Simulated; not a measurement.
# NaBr6YCs2, a composed functional: a self-consistent calculation at fixed positions

Program: an electronic-structure code (development build), plane waves with its own PAW datasets. The cell matches entry 4344488 of the Crystallography Open Database, at 1.044 times its volume per atom.

## Input

Lengths are in Å, energies in eV and positions fractional. Keys for the starting density, mixing and convergence are left out.

```yaml
crystal:
  lattice:
    - [0.0, 5.733372, 5.733372]
    - [5.733372, 0.0, 5.733372]
    - [5.733372, 5.733372, 0.0]
  atoms:
    - { symbol: Na, position: [0.5, 0.5, 0.5] }
    - { symbol: Br, position: [0.7554, 0.2446, 0.2446] }
    - { symbol: Br, position: [0.2446, 0.7554, 0.2446] }
    - { symbol: Br, position: [0.2446, 0.7554, 0.7554] }
    - { symbol: Br, position: [0.7554, 0.2446, 0.7554] }
    - { symbol: Br, position: [0.2446, 0.2446, 0.7554] }
    - { symbol: Br, position: [0.7554, 0.7554, 0.2446] }
    - { symbol: "Y", position: [0.0, 0.0, 0.0] }
    - { symbol: Cs, position: [0.25, 0.25, 0.25] }
    - { symbol: Cs, position: [0.75, 0.75, 0.75] }
kpoints:
  mp_grid: { grid: [2, 2, 2], shift: [0, 0, 0] }
magnetization:
  spin_polarized: false
scf:
  occupations: { method: fermi_dirac }
hamiltonian:
  pseudopotentials: { kind: paw }
  xc: { exchange: pbe, correlation: pbe, exx: { coeff: 0.262 } }
basis:
  ecutwfc: 420
```

## Result

The hybrid ran on the mesh above. Its free energy and density were then corrected to a 3×3×3 mesh, by adding the change that a PBE run showed between the two meshes.

- Free energy: -33417.5078 eV per cell, -3341.7508 eV per atom (its zero depends on the PAW datasets)
- Valence electrons: 80
- k-points at the start of the run: 3
- Spin: not polarised

Electrons near each atom are the smooth valence density's integral over a sphere (radii in Å: Na 1.40, Br 1.40, Y 1.40, Cs 1.40). The spheres may overlap, only waves up to 11 Å⁻¹ are summed, and the values aren't ionic charges.

| Atom | Electrons |
|---|---|
| Na 1 | 8.22 |
| Br 2 | 6.14 |
| Br 3 | 6.14 |
| Br 4 | 6.14 |
| Br 5 | 6.14 |
| Br 6 | 6.14 |
| Br 7 | 6.14 |
| Y 8 | 8.70 |
| Cs 9 | 6.67 |
| Cs 10 | 6.67 |

Long-wave Fourier components of the smooth valence density, as its integral over the cell times exp(-iG·r), in electrons:

| h k l | d, Å | Re | Im |
|---|---|---|---|
| 0 0 1 | 6.620 | 1.96 | 0.00 |
| 0 1 0 | 6.620 | 1.96 | 0.00 |
| 1 0 0 | 6.620 | 1.96 | 0.00 |
| 1 1 1 | 6.620 | 1.96 | 0.00 |
| 0 1 1 | 5.733 | 14.9 | 0.00 |
| 1 0 1 | 5.733 | 14.9 | 0.00 |
| 1 1 0 | 5.733 | 14.9 | 0.00 |
| 0 1 -1 | 4.054 | 14.7 | 0.00 |
| 1 0 -1 | 4.054 | 14.7 | 0.00 |
| 1 1 2 | 4.054 | 14.7 | 0.00 |
| 1 2 1 | 4.054 | 14.7 | 0.00 |
| 1 -1 0 | 4.054 | 14.7 | 0.00 |
| 2 1 1 | 4.054 | 14.7 | 0.00 |
| 1 1 -1 | 3.457 | -1.30 | 0.00 |

This state isn't known to be the ground state.
